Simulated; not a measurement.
# Ba2Zn2S2O2, PBE: a self-consistent calculation at fixed positions

Program: an electronic-structure code (development build), plane waves with its own PAW datasets. The cell matches entry 4310117 of the Crystallography Open Database, at 0.993 times its volume per atom.

## Input

Lengths are in Å, energies in eV and positions fractional. Keys for the starting density, mixing and convergence are left out.

```yaml
crystal:
  lattice:
    - [3.952371, 0.0, 0.0]
    - [1.976186, -6.411592, 0.0]
    - [0.0, 0.0, -6.102787]
  atoms:
    - { symbol: Ba, position: [0.39205, 0.2159, 0.75] }
    - { symbol: Ba, position: [0.60795, 0.7841, 0.25] }
    - { symbol: Zn, position: [0.09778, 0.80444, 0.75] }
    - { symbol: Zn, position: [0.90222, 0.19556, 0.25] }
    - { symbol: S, position: [0.69394, 0.61212, 0.75] }
    - { symbol: S, position: [0.30606, 0.38788, 0.25] }
    - { symbol: O, position: [0.0, 0.0, 0.0] }
    - { symbol: O, position: [0.0, 0.0, 0.5] }
kpoints:
  mp_grid: { grid: [5, 3, 3], shift: [0.5, 0.0, 0.5] }
magnetization:
  spin_polarized: false
scf:
  occupations: { method: gaussian, width: 0.0569 }
  lower_state_search: "off"
hamiltonian:
  pseudopotentials: { kind: paw }
  xc: pbe
basis:
  ecutwfc: 420
```

## Result

- Free energy: -21485.5749 eV per cell, -2685.6969 eV per atom (its zero depends on the PAW datasets)
- Energy extrapolated to zero smearing: -21485.5749 eV per cell
- Valence electrons: 68
- k-points at the start of the run: 16
- Spin: not polarised

Electrons near each atom are the smooth valence density's integral over a sphere (radii in Å: Ba 1.40, Zn 1.40, S 1.32, O 0.95). The spheres may overlap, only waves up to 11 Å⁻¹ are summed, and the values aren't ionic charges.

| Atom | Electrons |
|---|---|
| Ba 1 | 7.40 |
| Ba 2 | 7.40 |
| Zn 3 | 11.72 |
| Zn 4 | 11.72 |
| S 5 | 5.42 |
| S 6 | 5.42 |
| O 7 | 5.65 |
| O 8 | 5.65 |

Long-wave Fourier components of the smooth valence density, as its integral over the cell times exp(-iG·r), in electrons:

| h k l | d, Å | Re | Im |
|---|---|---|---|
| 0 1 0 | 6.412 | 14.2 | 0.00 |
| 0 1 1 | 4.420 | -12.8 | 0.00 |
| 0 1 -1 | 4.420 | 12.8 | 0.00 |
| 1 0 0 | 3.777 | 15.4 | 0.00 |
| 1 1 0 | 3.777 | 15.4 | 0.00 |
| 1 0 1 | 3.212 | 9.22 | 0.00 |
| 1 0 -1 | 3.212 | -9.22 | 0.00 |
| 1 1 1 | 3.212 | -9.22 | 0.00 |
| 1 1 -1 | 3.212 | 9.22 | 0.00 |
| 0 2 0 | 3.206 | -10.1 | 0.00 |
| 0 0 2 | 3.051 | -20.2 | 0.00 |
| 1 2 0 | 2.902 | 11.8 | 0.00 |
| 1 -1 0 | 2.902 | 11.8 | 0.00 |
| 0 2 1 | 2.838 | -2.88 | 0.00 |

This state isn't known to be the ground state.
